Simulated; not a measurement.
# Ga4Rb4S8, PBE: a self-consistent calculation at fixed positions

Program: an electronic-structure code (development build), plane waves with its own PAW datasets. The cell is a slab in vacuum. It was generated, and needn't be a real material.

## Input

Lengths are in Å, energies in eV and positions fractional. Keys for the starting density, mixing and convergence are left out.

```yaml
crystal:
  lattice:
    - [6.782889, 0.0, 0.0]
    - [-3.082962, -5.975931, 0.0]
    - [0.0, 0.0, 26.71677398]
  atoms:
    - { symbol: Ga, position: [0.156715, 0.123245, 0.42423878] }
    - { symbol: Ga, position: [0.494671, 0.50277, 0.61578151] }
    - { symbol: Ga, position: [0.030703, 0.072157, 0.31815218] }
    - { symbol: Ga, position: [0.341311, 0.370797, 0.51960275] }
    - { symbol: Rb, position: [0.816172, 0.527808, 0.42287397] }
    - { symbol: Rb, position: [0.116782, 0.814988, 0.61605311] }
    - { symbol: Rb, position: [0.363071, 0.645139, 0.33266556] }
    - { symbol: Rb, position: [0.70527, 0.972834, 0.52262444] }
    - { symbol: S, position: [0.332084, 0.537016, 0.4553455] }
    - { symbol: S, position: [0.644874, 0.829925, 0.63798764] }
    - { symbol: S, position: [0.896182, 0.071438, 0.39854693] }
    - { symbol: S, position: [0.175635, 0.33107, 0.5903947] }
    - { symbol: S, position: [0.193614, 0.981236, 0.49532144] }
    - { symbol: S, position: [0.512414, 0.297054, 0.68184782] }
    - { symbol: S, position: [0.367039, 0.169036, 0.35737816] }
    - { symbol: S, position: [0.680423, 0.464491, 0.55615301] }
kpoints:
  mp_grid: { grid: [3, 3, 1], shift: [0.5, 0.5, 0.0] }
magnetization:
  spin_polarized: false
scf:
  occupations: { method: gaussian, width: 0.1555 }
  lower_state_search: "off"
hamiltonian:
  pseudopotentials: { kind: paw }
  xc: pbe
efield:
  axis: 3
  dipole_correction: true
basis:
  ecutwfc: 420
```

## Result

- Free energy: -35424.1574 eV per cell, -2214.0098 eV per atom (its zero depends on the PAW datasets)
- Energy extrapolated to zero smearing: -35424.0819 eV per cell
- Valence electrons: 136
- k-points at the start of the run: 5
- Spin: not polarised

Electrons near each atom are the smooth valence density's integral over a sphere (radii in Å: Ga 1.40, Rb 1.40, S 1.32). The spheres may overlap, only waves up to 11 Å⁻¹ are summed, and the values aren't ionic charges.

| Atom | Electrons |
|---|---|
| Ga 1 | 13.22 |
| Ga 2 | 13.17 |
| Ga 3 | 11.99 |
| Ga 4 | 12.69 |
| Rb 5 | 7.46 |
| Rb 6 | 7.46 |
| Rb 7 | 7.44 |
| Rb 8 | 7.48 |
| S 9 | 5.49 |
| S 10 | 5.34 |
| S 11 | 5.99 |
| S 12 | 5.63 |
| S 13 | 5.41 |
| S 14 | 5.02 |
| S 15 | 5.43 |
| S 16 | 5.49 |

Long-wave Fourier components of the smooth valence density, as its integral over the cell times exp(-iG·r), in electrons:

| h k l | d, Å | Re | Im |
|---|---|---|---|
| 0 0 1 | 26.717 | -104 | -6.88 |
| 0 0 2 | 13.358 | 35.7 | 3.27 |
| 0 0 3 | 8.906 | 15.6 | 7.06 |
| 0 0 4 | 6.679 | -23.4 | -10.4 |
| 1 0 0 | 6.028 | -6.49 | -24.0 |
| 0 1 0 | 5.976 | -1.31 | -17.6 |
| 1 0 1 | 5.880 | -3.40 | -2.63 |
| 1 0 -1 | 5.880 | 15.2 | 39.8 |
| 0 1 1 | 5.832 | -3.00 | -3.92 |
| 0 1 -1 | 5.832 | 11.6 | 32.2 |
| 1 -1 0 | 5.767 | 52.3 | 2.38 |
| 1 -1 1 | 5.637 | -32.3 | -5.91 |
| 1 -1 -1 | 5.637 | -47.3 | 3.44 |
| 1 0 2 | 5.495 | 5.40 | 17.9 |

This state isn't known to be the ground state.
